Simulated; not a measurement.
# NdNi2, HSE06: a self-consistent calculation at fixed positions

Program: an electronic-structure code (development build), plane waves with its own PAW datasets. The cell is a known structure type with other elements put in, at an estimated volume. It was generated, and needn't be a real material.

## Input

Lengths are in Å, energies in eV and positions fractional. Keys for the starting density, mixing and convergence are left out.

```yaml
crystal:
  lattice:
    - [1.972673, 3.416767, 0.0]
    - [-1.972673, 3.416767, 0.0]
    - [0.0, 0.0, 3.824012]
  atoms:
    - { symbol: Nd, position: [0.0, 0.0, 0.0] }
    - { symbol: Ni, position: [0.3333, 0.3334, 0.5] }
    - { symbol: Ni, position: [0.6666, 0.6667, 0.5] }
kpoints:
  mp_grid: { grid: [3, 3, 3], shift: [0, 0, 0] }
magnetization:
  spin_polarized: false
scf:
  occupations: { method: fermi_dirac, width: 0.124 }
hamiltonian:
  pseudopotentials: { kind: paw }
  xc: hse06
basis:
  ecutwfc: 420
```

## Result

The hybrid ran on the mesh above. Its free energy and density were then corrected to a 5×5×5 mesh, by adding the change that a PBE run showed between the two meshes.

- Free energy: -19006.0683 eV per cell, -6335.3561 eV per atom (its zero depends on the PAW datasets)
- Valence electrons: 50
- Spin: not polarised

Electrons near each atom are the smooth valence density's integral over a sphere (radii in Å: Nd 1.40, Ni 1.38). The spheres may overlap, only waves up to 11 Å⁻¹ are summed, and the values aren't ionic charges.

| Atom | Electrons |
|---|---|
| Nd 1 | 11.48 |
| Ni 2 | 17.93 |
| Ni 3 | 17.93 |

Long-wave Fourier components of the smooth valence density, as the integral over the cell of the density times exp(-iG·r), in electrons:

| h k l | d, Å | Re | Im |
|---|---|---|---|
| 0 0 1 | 3.824 | -21.8 | 0.00 |
| 0 1 0 | 3.417 | -6.93 | 0.00 |
| 1 0 0 | 3.417 | -6.93 | 0.00 |
| 1 1 0 | 3.417 | -6.91 | 0.00 |
| 0 1 1 | 2.548 | 17.6 | 0.00 |
| 0 1 -1 | 2.548 | 17.6 | 0.00 |
| 1 0 1 | 2.548 | 17.6 | 0.00 |
| 1 0 -1 | 2.548 | 17.6 | 0.00 |
| 1 1 1 | 2.548 | 17.6 | 0.00 |
| 1 1 -1 | 2.548 | 17.7 | 0.00 |
| 1 -1 0 | 1.973 | 23.8 | 0.01 |
| 1 2 0 | 1.973 | 23.8 | -0.01 |
| 2 1 0 | 1.973 | 23.8 | 0.01 |
| 0 0 2 | 1.912 | 22.9 | 0.00 |

A later search on this cell and these settings reached a state 136 meV per atom lower, so the state above isn't the ground state. Spin polarisation was switched off, and a magnetic state may lie much lower.
